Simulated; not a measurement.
# Rb2Al2F8, PBE: a self-consistent calculation at fixed positions

Program: an electronic-structure code (development build), plane waves with its own PAW datasets. The cell matches entry 1000454 of the Crystallography Open Database, at 1.042 times its volume per atom.

## Input

Lengths are in Å, energies in eV and positions fractional. Keys for the starting density, mixing and convergence are left out.

```yaml
crystal:
  lattice:
    - [5.207872, 0.0, 0.0]
    - [0.0, 5.207872, 0.0]
    - [0.0, 0.0, 6.377375]
  atoms:
    - { symbol: Rb, position: [0.0, 0.5, 0.5] }
    - { symbol: Rb, position: [0.5, 0.0, 0.5] }
    - { symbol: Al, position: [0.0, 0.0, 0.0] }
    - { symbol: Al, position: [0.5, 0.5, 0.0] }
    - { symbol: F, position: [0.2801, 0.2199, 0.0] }
    - { symbol: F, position: [0.7801, 0.2801, 0.0] }
    - { symbol: F, position: [0.7199, 0.7801, 0.0] }
    - { symbol: F, position: [0.2199, 0.7199, 0.0] }
    - { symbol: F, position: [0.0, 0.0, 0.2771] }
    - { symbol: F, position: [0.5, 0.5, 0.7229] }
    - { symbol: F, position: [0.0, 0.0, 0.7229] }
    - { symbol: F, position: [0.5, 0.5, 0.2771] }
kpoints:
  mp_grid: { grid: [4, 4, 3], shift: [0.5, 0.5, 0.5] }
magnetization:
  spin_polarized: false
scf:
  occupations: { method: fermi_dirac }
  lower_state_search: "off"
hamiltonian:
  pseudopotentials: { kind: paw }
  xc: pbe
basis:
  ecutwfc: 420
```

## Result

- Free energy: -14094.4531 eV per cell, -1174.5378 eV per atom (its zero depends on the PAW datasets)
- Energy extrapolated to zero smearing: -14094.4531 eV per cell
- Valence electrons: 80
- k-points at the start of the run: 6
- Spin: not polarised

Electrons near each atom are the smooth valence density's integral over a sphere (radii in Å: Rb 1.40, Al 1.40, F 0.96). The spheres may overlap, only waves up to 11 Å⁻¹ are summed, and the values aren't ionic charges.

| Atom | Electrons |
|---|---|
| Rb 1 | 7.46 |
| Rb 2 | 7.46 |
| Al 3 | 4.42 |
| Al 4 | 4.42 |
| F 5 | 6.81 |
| F 6 | 6.81 |
| F 7 | 6.81 |
| F 8 | 6.81 |
| F 9 | 6.77 |
| F 10 | 6.77 |
| F 11 | 6.77 |
| F 12 | 6.77 |

Long-wave Fourier components of the smooth valence density, as its integral over the cell times exp(-iG·r), in electrons:

| h k l | d, Å | Re | Im |
|---|---|---|---|
| 0 0 1 | 6.377 | 11.5 | 0.00 |
| 1 1 0 | 3.683 | 14.5 | 0.00 |
| 1 -1 0 | 3.683 | 14.5 | 0.00 |
| 1 1 1 | 3.189 | 5.27 | 0.00 |
| 1 1 -1 | 3.189 | 5.27 | 0.00 |
| 1 -1 1 | 3.189 | 5.27 | 0.00 |
| 1 -1 -1 | 3.189 | 5.27 | 0.00 |
| 0 0 2 | 3.189 | 11.0 | 0.00 |
| 0 2 0 | 2.604 | 8.63 | 0.00 |
| 2 0 0 | 2.604 | 8.63 | 0.00 |
| 0 2 1 | 2.411 | -26.7 | 0.00 |
| 0 2 -1 | 2.411 | -26.7 | 0.00 |
| 2 0 1 | 2.411 | -26.7 | 0.00 |
| 2 0 -1 | 2.411 | -26.7 | 0.00 |

This state isn't known to be the ground state.
